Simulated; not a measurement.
# BiZr, HSE06: a self-consistent calculation at fixed positions

Program: an electronic-structure code (development build), plane waves with its own PAW datasets. The cell is a known structure type with other elements put in, then strained and with its atoms displaced. It was generated, and needn't be a real material.

## Input

Lengths are in Å, energies in eV and positions fractional. Keys for the starting density, mixing and convergence are left out.

```yaml
crystal:
  lattice:
    - [0.011318, 2.976747, 3.013527]
    - [2.985255, 0.040945, 2.9839]
    - [2.996171, 2.958037, 0.030029]
  atoms:
    - { symbol: Bi, position: [0.941843, 0.008857, 0.044755] }
    - { symbol: Zr, position: [0.427371, 0.460599, 0.474211] }
kpoints:
  mp_grid: { grid: [3, 3, 3], shift: [0, 0, 0] }
magnetization:
  spin_polarized: false
scf:
  occupations: { method: fermi_dirac }
hamiltonian:
  pseudopotentials: { kind: paw }
  xc: hse06
basis:
  ecutwfc: 420
```

## Result

The hybrid ran on the mesh above. Its free energy and density were then corrected to a 5×5×5 mesh, by adding the change that a PBE run showed between the two meshes.

- Free energy: -16586.0858 eV per cell, -8293.0429 eV per atom (its zero depends on the PAW datasets)
- Valence electrons: 27
- k-points at the start of the run: 14
- Spin: not polarised

Electrons near each atom are the smooth valence density's integral over a sphere (radii in Å: Bi 1.40, Zr 1.40). The spheres may overlap, only waves up to 11 Å⁻¹ are summed, and the values aren't ionic charges.

| Atom | Electrons |
|---|---|
| Bi 1 | 13.23 |
| Zr 2 | 10.02 |

Long-wave Fourier components of the smooth valence density, as its integral over the cell times exp(-iG·r), in electrons:

| h k l | d, Å | Re | Im |
|---|---|---|---|
| 1 1 1 | 3.463 | 4.76 | -4.99 |
| 1 0 0 | 3.446 | 2.45 | 0.27 |
| 0 0 1 | 3.417 | 2.05 | -3.63 |
| 0 1 0 | 3.400 | 2.51 | -2.16 |
| 0 1 1 | 2.985 | 12.7 | -0.24 |
| 1 1 0 | 2.983 | 11.9 | 6.17 |
| 1 0 1 | 2.946 | 12.3 | 3.99 |
| 2 1 1 | 2.118 | 5.33 | 5.27 |
| 1 2 1 | 2.110 | 6.36 | 3.02 |
| 1 0 -1 | 2.110 | 7.14 | 3.89 |
| 1 1 2 | 2.105 | 6.43 | 1.80 |
| 1 -1 0 | 2.089 | 7.59 | 2.61 |
| 0 1 -1 | 2.076 | 7.92 | 1.33 |
| 2 2 1 | 1.808 | 3.33 | -1.49 |

This state isn't known to be the ground state.
